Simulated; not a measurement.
# VF2, r2SCAN with spin-orbit coupling: a self-consistent calculation at fixed positions

Program: an electronic-structure code (development build), plane waves with its own PAW datasets. The cell is a known structure type with other elements put in, then strained and with its atoms displaced. It was generated, and needn't be a real material.

## Input

Lengths are in Å, energies in eV and positions fractional. Keys for the starting density, mixing and convergence are left out.

```yaml
crystal:
  lattice:
    - [0.023934, 2.37397, 2.419419]
    - [2.450172, -0.00961, 2.452963]
    - [2.390599, 2.347941, 0.049963]
  atoms:
    - { symbol: V, position: [0.044824, 0.031835, 0.954579], spin: 2, spin_axis: [0.71336, 0.70063, 0.01491] }
    - { symbol: F, position: [0.296289, 0.314429, 0.154049] }
    - { symbol: F, position: [0.737279, 0.781507, 0.706448] }
kpoints:
  mp_grid: { grid: [6, 6, 7], shift: [0.5, 0.5, 0.5] }
magnetization:
  noncollinear: true
  spin_orbit: true
scf:
  occupations: { method: fermi_dirac }
hamiltonian:
  pseudopotentials: { kind: paw_fr }
  xc: r2scan
basis:
  ecutwfc: 500
```

## Result

- Free energy: -4537.0960 eV per cell, -1512.3653 eV per atom (its zero depends on the PAW datasets)
- Energy extrapolated to zero smearing: -4537.0889 eV per cell
- Valence electrons: 27
- k-points at the start of the run: 252
- Spin: spinor wavefunctions
- Total spin moment of the cell: about (2.1, 2.1, 0.0) μB

Electrons near each atom are the smooth valence density's integral over a sphere (radii in Å: V 1.40, F 0.96). The spheres may overlap, only waves up to 11 Å⁻¹ are summed, and the values aren't ionic charges. The spin moments are the program's own, under a smooth weight round each atom that overlaps its neighbours', so an atom can show some of a neighbour's spin and they needn't add up to the total.

| Atom | Electrons | Spin moment (x, y, z), μB |
|---|---|---|
| V 1 | 12.74 | 1.75, 1.72, 0.04 |
| F 2 | 6.88 | 0.31, 0.31, 0.01 |
| F 3 | 6.89 | 0.33, 0.33, 0.01 |

Long-wave Fourier components of the smooth valence density, as its integral over the cell times exp(-iG·r), in electrons:

| h k l | d, Å | Re | Im |
|---|---|---|---|
| 0 1 0 | 2.804 | 6.87 | -1.27 |
| 1 1 1 | 2.789 | 9.14 | -1.51 |
| 1 0 0 | 2.753 | 5.73 | -2.00 |
| 0 0 1 | 2.713 | 9.11 | 2.94 |
| 1 1 0 | 2.410 | -2.10 | 0.33 |
| 0 1 1 | 2.407 | -2.33 | -0.69 |
| 1 0 1 | 2.365 | -1.95 | -3.07 |
| 1 2 1 | 1.734 | 10.8 | -3.61 |
| 1 -1 0 | 1.700 | 11.2 | 0.89 |
| 2 1 1 | 1.694 | 10.3 | -2.59 |
| 0 1 -1 | 1.682 | 8.79 | -6.42 |
| 1 1 2 | 1.675 | 10.3 | 3.32 |
| 1 0 -1 | 1.674 | 9.18 | -5.67 |
| 0 2 1 | 1.468 | 3.88 | -0.46 |

This state isn't known to be the ground state.
